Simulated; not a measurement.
# Zn4Pd4, PBE: a self-consistent calculation at fixed positions

Program: an electronic-structure code (development build), plane waves with its own PAW datasets. The cell is strained, with displaced atoms. It was generated, and needn't be a real material.

## Input

Lengths are in Å, energies in eV and positions fractional. Keys for the starting density, mixing and convergence are left out.

```yaml
crystal:
  lattice:
    - [4.106161, -0.004203, -0.099392]
    - [-0.004203, 4.053086, 0.041146]
    - [-0.162227, 0.067158, 6.716506]
  atoms:
    - { symbol: Zn, position: [0.013834, 0.487648, 0.259377] }
    - { symbol: Zn, position: [0.024219, 0.498222, 0.741844] }
    - { symbol: Zn, position: [0.482709, 0.0091, 0.233895] }
    - { symbol: Zn, position: [0.516999, 0.017555, 0.741344] }
    - { symbol: Pd, position: [0.00882, 0.979865, 0.009671] }
    - { symbol: Pd, position: [0.002908, 0.004275, 0.478114] }
    - { symbol: Pd, position: [0.517578, 0.491369, 0.002149] }
    - { symbol: Pd, position: [0.51077, 0.485704, 0.512824] }
kpoints:
  mp_grid: { grid: [5, 5, 3], shift: [0.5, 0.5, 0.0] }
magnetization:
  spin_polarized: false
scf:
  occupations: { method: fermi_dirac }
  lower_state_search: "off"
hamiltonian:
  pseudopotentials: { kind: paw }
  xc: pbe
basis:
  ecutwfc: 420
```

## Result

- Free energy: -41171.5235 eV per cell, -5146.4404 eV per atom (its zero depends on the PAW datasets)
- Energy extrapolated to zero smearing: -41171.4932 eV per cell
- Valence electrons: 120
- k-points at the start of the run: 38
- Spin: not polarised

Electrons near each atom are the smooth valence density's integral over a sphere (radii in Å: Zn 1.40, Pd 1.40). The spheres may overlap, only waves up to 11 Å⁻¹ are summed, and the values aren't ionic charges.

| Atom | Electrons |
|---|---|
| Zn 1 | 11.57 |
| Zn 2 | 11.43 |
| Zn 3 | 11.58 |
| Zn 4 | 11.46 |
| Pd 5 | 17.45 |
| Pd 6 | 17.48 |
| Pd 7 | 17.44 |
| Pd 8 | 17.48 |

Long-wave Fourier components of the smooth valence density, as its integral over the cell times exp(-iG·r), in electrons:

| h k l | d, Å | Re | Im |
|---|---|---|---|
| 0 0 1 | 6.710 | -0.52 | -2.10 |
| 1 0 0 | 4.103 | 0.06 | -0.87 |
| 0 1 0 | 4.053 | -0.08 | -3.12 |
| 1 0 -1 | 3.578 | 0.17 | 3.64 |
| 0 1 1 | 3.500 | 1.37 | -0.99 |
| 0 1 -1 | 3.438 | 1.32 | 5.93 |
| 1 0 1 | 3.427 | -2.80 | -3.48 |
| 0 0 2 | 3.355 | 14.5 | -3.13 |
| 1 -1 0 | 2.885 | 12.0 | -4.29 |
| 1 1 0 | 2.881 | 12.3 | 2.51 |
| 1 -1 -1 | 2.698 | 1.69 | -0.84 |
| 1 1 -1 | 2.667 | 3.75 | 1.35 |
| 1 0 -2 | 2.661 | -0.35 | -3.16 |
| 1 1 1 | 2.629 | -2.59 | -0.94 |

This state isn't known to be the ground state.
